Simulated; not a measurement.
# Se4Cl4Hg6, PBE: a self-consistent calculation at fixed positions

Program: an electronic-structure code (development build), plane waves with its own PAW datasets. The cell is strained, with displaced atoms. It was generated, and needn't be a real material.

## Input

Lengths are in Å, energies in eV and positions fractional. Keys for the starting density, mixing and convergence are left out.

```yaml
crystal:
  lattice:
    - [-4.632889, 4.656541, 4.646123]
    - [4.649901, -4.648952, 4.655547]
    - [4.638628, 4.654691, -4.638535]
  atoms:
    - { symbol: Se, position: [0.556317, 0.574656, 0.547584] }
    - { symbol: Se, position: [0.485623, 0.991784, 0.913155] }
    - { symbol: Se, position: [0.923391, 0.472051, 0.958554] }
    - { symbol: Se, position: [0.010837, 0.934295, 0.505949] }
    - { symbol: Cl, position: [0.057598, 0.027994, 0.016349] }
    - { symbol: Cl, position: [0.525073, 0.040753, 0.49206] }
    - { symbol: Cl, position: [0.441591, 0.5006, 0.986552] }
    - { symbol: Cl, position: [0.997538, 0.463782, 0.493241] }
    - { symbol: Hg, position: [0.271805, 0.537482, 0.305364] }
    - { symbol: Hg, position: [0.75492, 0.934693, 0.202172] }
    - { symbol: Hg, position: [0.282428, 0.22697, 0.548081] }
    - { symbol: Hg, position: [0.178553, 0.726144, 0.905793] }
    - { symbol: Hg, position: [0.528126, 0.281222, 0.225043] }
    - { symbol: Hg, position: [0.979934, 0.207491, 0.758978] }
kpoints:
  mp_grid: { grid: [3, 3, 3], shift: [0.5, 0.0, 0.0] }
magnetization:
  spin_polarized: false
scf:
  occupations: { method: fermi_dirac }
  lower_state_search: "off"
hamiltonian:
  pseudopotentials: { kind: paw }
  xc: pbe
basis:
  ecutwfc: 420
```

## Result

- Free energy: -109079.5092 eV per cell, -7791.3935 eV per atom (its zero depends on the PAW datasets)
- Energy extrapolated to zero smearing: -109079.5090 eV per cell
- Valence electrons: 212
- k-points at the start of the run: 14
- Spin: not polarised

Electrons near each atom are the smooth valence density's integral over a sphere (radii in Å: Se 1.40, Cl 1.28, Hg 1.40). The spheres may overlap, only waves up to 11 Å⁻¹ are summed, and the values aren't ionic charges.

| Atom | Electrons |
|---|---|
| Se 1 | 14.97 |
| Se 2 | 14.80 |
| Se 3 | 14.88 |
| Se 4 | 14.95 |
| Cl 5 | 6.15 |
| Cl 6 | 6.14 |
| Cl 7 | 6.15 |
| Cl 8 | 6.15 |
| Hg 9 | 18.55 |
| Hg 10 | 18.40 |
| Hg 11 | 18.47 |
| Hg 12 | 18.49 |
| Hg 13 | 18.43 |
| Hg 14 | 18.55 |

Long-wave Fourier components of the smooth valence density, as its integral over the cell times exp(-iG·r), in electrons:

| h k l | d, Å | Re | Im |
|---|---|---|---|
| 1 0 0 | 6.586 | 1.73 | -21.9 |
| 0 1 0 | 6.585 | 0.56 | -16.9 |
| 0 0 1 | 6.580 | -1.22 | -2.94 |
| 0 1 -1 | 6.575 | -0.46 | 9.05 |
| 1 -1 0 | 6.572 | 6.88 | 14.2 |
| 1 0 -1 | 6.561 | -5.22 | -20.0 |
| 1 -1 1 | 4.656 | -49.7 | -13.5 |
| 1 1 -1 | 4.651 | -57.3 | 3.95 |
| 1 -1 -1 | 4.644 | -54.1 | 11.9 |
| 1 0 1 | 3.805 | 16.8 | 35.4 |
| 1 1 0 | 3.805 | 5.97 | 22.3 |
| 0 1 1 | 3.802 | 5.92 | 19.2 |
| 0 2 -1 | 3.799 | -16.7 | 32.2 |
| 1 -2 1 | 3.798 | -18.0 | -20.8 |

This state isn't known to be the ground state.
